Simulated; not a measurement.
# Tl4Al2F10, a composed functional: a self-consistent calculation at fixed positions

Program: an electronic-structure code (development build), plane waves with its own PAW datasets. The cell is strained, with displaced atoms. It was generated, and needn't be a real material.

## Input

Lengths are in Å, energies in eV and positions fractional. Keys for the starting density, mixing and convergence are left out.

```yaml
crystal:
  lattice:
    - [5.013918, 4.056377, -0.005903]
    - [5.057455, -4.10953, -0.00272]
    - [0.006394, 0.002882, -7.414914]
  atoms:
    - { symbol: Tl, position: [0.492542, 0.107297, 0.027521] }
    - { symbol: Tl, position: [0.495919, 0.878037, 0.511007] }
    - { symbol: Tl, position: [0.082543, 0.483847, 0.986222] }
    - { symbol: Tl, position: [0.950155, 0.523238, 0.485985] }
    - { symbol: Al, position: [0.035795, 0.000122, 0.775751] }
    - { symbol: Al, position: [0.997619, 0.020448, 0.252224] }
    - { symbol: F, position: [0.200079, 0.774351, 0.724839] }
    - { symbol: F, position: [0.820065, 0.23502, 0.241565] }
    - { symbol: F, position: [0.753165, 0.242518, 0.717264] }
    - { symbol: F, position: [0.237613, 0.737534, 0.227293] }
    - { symbol: F, position: [0.023605, 0.027401, 0.018339] }
    - { symbol: F, position: [0.912896, 0.968724, 0.462623] }
    - { symbol: F, position: [0.197525, 0.168793, 0.708944] }
    - { symbol: F, position: [0.780898, 0.819185, 0.232903] }
    - { symbol: F, position: [0.195263, 0.190847, 0.284395] }
    - { symbol: F, position: [0.798577, 0.849081, 0.787035] }
kpoints:
  mp_grid: { grid: [3, 3, 3], shift: [0.0, 0.0, 0.5] }
magnetization:
  spin_polarized: false
scf:
  occupations: { method: fermi_dirac }
  lower_state_search: "off"
hamiltonian:
  pseudopotentials: { kind: paw }
  xc: { exchange: { pbe: 0.85, rpbe: 0.15 }, correlation: pbesol }
basis:
  ecutwfc: 420
```

## Result

- Free energy: -55044.5868 eV per cell, -3440.2867 eV per atom (its zero depends on the PAW datasets)
- Energy extrapolated to zero smearing: -55044.5868 eV per cell
- Valence electrons: 128
- k-points at the start of the run: 14
- Spin: not polarised

Electrons near each atom are the smooth valence density's integral over a sphere (radii in Å: Tl 1.40, Al 1.40, F 0.96). The spheres may overlap, only waves up to 11 Å⁻¹ are summed, and the values aren't ionic charges.

| Atom | Electrons |
|---|---|
| Tl 1 | 11.10 |
| Tl 2 | 11.11 |
| Tl 3 | 11.10 |
| Tl 4 | 11.10 |
| Al 5 | 4.03 |
| Al 6 | 4.96 |
| F 7 | 6.78 |
| F 8 | 6.82 |
| F 9 | 6.63 |
| F 10 | 6.65 |
| F 11 | 6.84 |
| F 12 | 6.79 |
| F 13 | 6.75 |
| F 14 | 6.68 |
| F 15 | 6.72 |
| F 16 | 6.68 |

Long-wave Fourier components of the smooth valence density, as its integral over the cell times exp(-iG·r), in electrons:

| h k l | d, Å | Re | Im |
|---|---|---|---|
| 0 0 1 | 7.415 | -1.86 | -3.97 |
| 0 1 0 | 6.376 | 25.5 | 0.55 |
| 1 0 0 | 6.310 | 27.3 | -0.46 |
| 1 1 0 | 5.035 | -13.3 | 3.02 |
| 0 1 1 | 4.835 | -0.62 | -12.2 |
| 0 1 -1 | 4.833 | 1.24 | -11.9 |
| 1 0 1 | 4.809 | 0.79 | -10.1 |
| 1 0 -1 | 4.801 | -1.07 | -6.50 |
| 1 1 1 | 4.169 | -0.47 | 15.3 |
| 1 1 -1 | 4.162 | 2.13 | 12.8 |
| 1 -1 0 | 4.083 | -13.7 | 6.53 |
| 0 0 2 | 3.708 | -3.07 | -5.12 |
| 1 -1 1 | 3.578 | 5.99 | -4.78 |
| 1 -1 -1 | 3.575 | -3.26 | -1.11 |

This state isn't known to be the ground state.
